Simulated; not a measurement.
# Ge2O10Li2Ta2, PBE: a self-consistent calculation at fixed positions

Program: an electronic-structure code (development build), plane waves with its own PAW datasets. The cell is strained, with displaced atoms. It was generated, and needn't be a real material.

## Input

Lengths are in Å, energies in eV and positions fractional. Keys for the starting density, mixing and convergence are left out.

```yaml
crystal:
  lattice:
    - [3.675263, 4.014215, 0.02003]
    - [3.898389, -4.222493, -0.24035]
    - [3.885462, -0.310846, -6.716025]
  atoms:
    - { symbol: Ge, position: [0.362265, 0.635951, 0.752781] }
    - { symbol: Ge, position: [0.645095, 0.369584, 0.248871] }
    - { symbol: O, position: [0.704165, 0.701004, 0.643535] }
    - { symbol: O, position: [0.303668, 0.285489, 0.857836] }
    - { symbol: O, position: [0.307592, 0.303912, 0.348976] }
    - { symbol: O, position: [0.706028, 0.70592, 0.145001] }
    - { symbol: O, position: [0.230143, 0.763158, 0.940241] }
    - { symbol: O, position: [0.235744, 0.765231, 0.558736] }
    - { symbol: O, position: [0.764591, 0.239981, 0.058121] }
    - { symbol: O, position: [0.761527, 0.244138, 0.429513] }
    - { symbol: O, position: [0.069595, 0.93659, 0.248866] }
    - { symbol: O, position: [0.923479, 0.081844, 0.749554] }
    - { symbol: Li, position: [0.296658, 0.713962, 0.25011] }
    - { symbol: Li, position: [0.711176, 0.295691, 0.751916] }
    - { symbol: Ta, position: [0.003983, 0.996917, 0.998269] }
    - { symbol: Ta, position: [0.993213, 0.003341, 0.496405] }
kpoints:
  mp_grid: { grid: [4, 4, 3], shift: [0.5, 0.0, 0.5] }
magnetization:
  spin_polarized: false
scf:
  occupations: { method: fermi_dirac }
  lower_state_search: "off"
hamiltonian:
  pseudopotentials: { kind: paw }
  xc: pbe
basis:
  ecutwfc: 420
```

## Result

- Free energy: -34548.8465 eV per cell, -2159.3029 eV per atom (its zero depends on the PAW datasets)
- Energy extrapolated to zero smearing: -34548.8465 eV per cell
- Valence electrons: 120
- k-points at the start of the run: 24
- Spin: not polarised

Electrons near each atom are the smooth valence density's integral over a sphere (radii in Å: Ge 1.40, O 0.95, Li 1.40, Ta 1.40). The spheres may overlap, only waves up to 11 Å⁻¹ are summed, and the values aren't ionic charges.

| Atom | Electrons |
|---|---|
| Ge 1 | 14.57 |
| Ge 2 | 15.30 |
| O 3 | 5.88 |
| O 4 | 5.83 |
| O 5 | 5.87 |
| O 6 | 5.89 |
| O 7 | 5.72 |
| O 8 | 5.78 |
| O 9 | 5.68 |
| O 10 | 5.90 |
| O 11 | 5.78 |
| O 12 | 5.77 |
| Li 13 | 3.13 |
| Li 14 | 3.44 |
| Ta 15 | 11.99 |
| Ta 16 | 11.70 |

Long-wave Fourier components of the smooth valence density, as its integral over the cell times exp(-iG·r), in electrons:

| h k l | d, Å | Re | Im |
|---|---|---|---|
| 0 0 1 | 6.591 | 0.82 | -0.71 |
| 0 1 1 | 5.391 | -16.2 | 0.29 |
| 0 1 0 | 5.109 | 7.66 | -0.42 |
| 1 0 0 | 5.034 | 8.34 | 1.03 |
| 1 0 1 | 4.997 | 17.1 | -1.03 |
| 1 -1 0 | 4.108 | 16.5 | -0.83 |
| 1 1 1 | 3.781 | -0.66 | -0.46 |
| 0 1 2 | 3.615 | 42.1 | 1.28 |
| 1 -1 -1 | 3.586 | 24.6 | -0.37 |
| 1 0 -1 | 3.432 | -14.6 | -0.37 |
| 1 0 2 | 3.397 | 39.8 | -0.86 |
| 1 -1 1 | 3.395 | -23.9 | -1.34 |
| 0 1 -1 | 3.366 | 14.3 | -0.42 |
| 1 1 2 | 3.340 | -12.3 | 2.66 |

This state isn't known to be the ground state.
